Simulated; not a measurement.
# Rb2NaCrF6, r2SCAN +U: a self-consistent calculation at fixed positions

Program: an electronic-structure code (development build), plane waves with its own PAW datasets. The cell is strained, with displaced atoms. It was generated, and needn't be a real material.

## Input

Lengths are in Å, energies in eV and positions fractional. Keys for the starting density, mixing and convergence are left out.

```yaml
crystal:
  lattice:
    - [-0.013489, 4.273483, 4.285962]
    - [4.252005, -0.010591, 4.283064]
    - [4.274566, 4.293147, -0.033153]
  atoms:
    - { symbol: Rb, position: [0.248599, 0.230909, 0.266478] }
    - { symbol: Rb, position: [0.7499, 0.734005, 0.749142] }
    - { symbol: Na, position: [0.511155, 0.483998, 0.486169] }
    - { symbol: Cr, position: [0.97075, 0.987363, 0.04484] }
    - { symbol: F, position: [0.78063, 0.211771, 0.23225] }
    - { symbol: F, position: [0.208451, 0.750935, 0.240159] }
    - { symbol: F, position: [0.178103, 0.807708, 0.769136] }
    - { symbol: F, position: [0.793516, 0.188495, 0.730267] }
    - { symbol: F, position: [0.218932, 0.201621, 0.803066] }
    - { symbol: F, position: [0.763269, 0.789631, 0.197992] }
kpoints:
  mp_grid: { grid: [4, 4, 4], shift: [0.0, 0.5, 0.0] }
magnetization:
  spin_polarized: true
scf:
  occupations: { method: cold, width: 0.0218 }
hamiltonian:
  pseudopotentials: { kind: paw }
  xc: r2scan
  hubbard:
    projectors: all-electron-ortho-atomic
    sites: [{ species: Cr, l: d, u_eff: 2.28 }]
basis:
  ecutwfc: 500
```

## Result

- Free energy: -16297.5931 eV per cell, -1629.7593 eV per atom (its zero depends on the PAW datasets)
- Energy extrapolated to zero smearing: -16297.5931 eV per cell
- Valence electrons: 83
- k-points at the start of the run: 32
- Spin: collinear
- Total spin moment of the cell: about 3.0 μB

Electrons near each atom are the smooth valence density's integral over a sphere (radii in Å: Rb 1.40, Na 1.40, Cr 1.40, F 0.96). The spheres may overlap, only waves up to 11 Å⁻¹ are summed, and the values aren't ionic charges. The spin moments are the program's own, from other spheres that don't overlap.

| Atom | Electrons | Spin moment, μB |
|---|---|---|
| Rb 1 | 7.47 | 0.00 |
| Rb 2 | 7.46 | 0.00 |
| Na 3 | 8.31 | 0.00 |
| Cr 4 | 14.61 | 2.26 |
| F 5 | 6.82 | 0.04 |
| F 6 | 6.77 | 0.02 |
| F 7 | 6.75 | 0.00 |
| F 8 | 6.73 | -0.01 |
| F 9 | 6.74 | 0.01 |
| F 10 | 6.81 | 0.03 |

Eigenvalues of the Hubbard occupation matrices (spin up; spin down):

- Cr 4 3d: 0.22 0.25 0.97 0.98 0.98; 0.09 0.09 0.10 0.18 0.21

Long-wave Fourier components of the smooth valence density, as the integral over the cell of the density times exp(-iG·r), in electrons:

| h k l | d, Å | Re | Im |
|---|---|---|---|
| 0 0 1 | 4.979 | 7.97 | -3.69 |
| 1 0 0 | 4.948 | 13.0 | 3.18 |
| 0 1 0 | 4.944 | 13.8 | 0.43 |
| 1 1 1 | 4.928 | 7.13 | -0.70 |
| 1 1 0 | 4.301 | 19.8 | 3.94 |
| 1 0 1 | 4.288 | 19.0 | 0.68 |
| 0 1 1 | 4.270 | 19.2 | 3.03 |
| 0 1 -1 | 3.047 | 14.6 | 2.76 |
| 1 0 -1 | 3.043 | 14.0 | 0.53 |
| 1 1 2 | 3.029 | 13.3 | -5.13 |
| 2 1 1 | 3.026 | 13.9 | 0.18 |
| 1 -1 0 | 3.023 | 16.5 | -0.54 |
| 1 2 1 | 3.018 | 13.2 | 7.31 |
| 1 1 -1 | 2.603 | -5.27 | 4.18 |

This state isn't known to be the ground state.
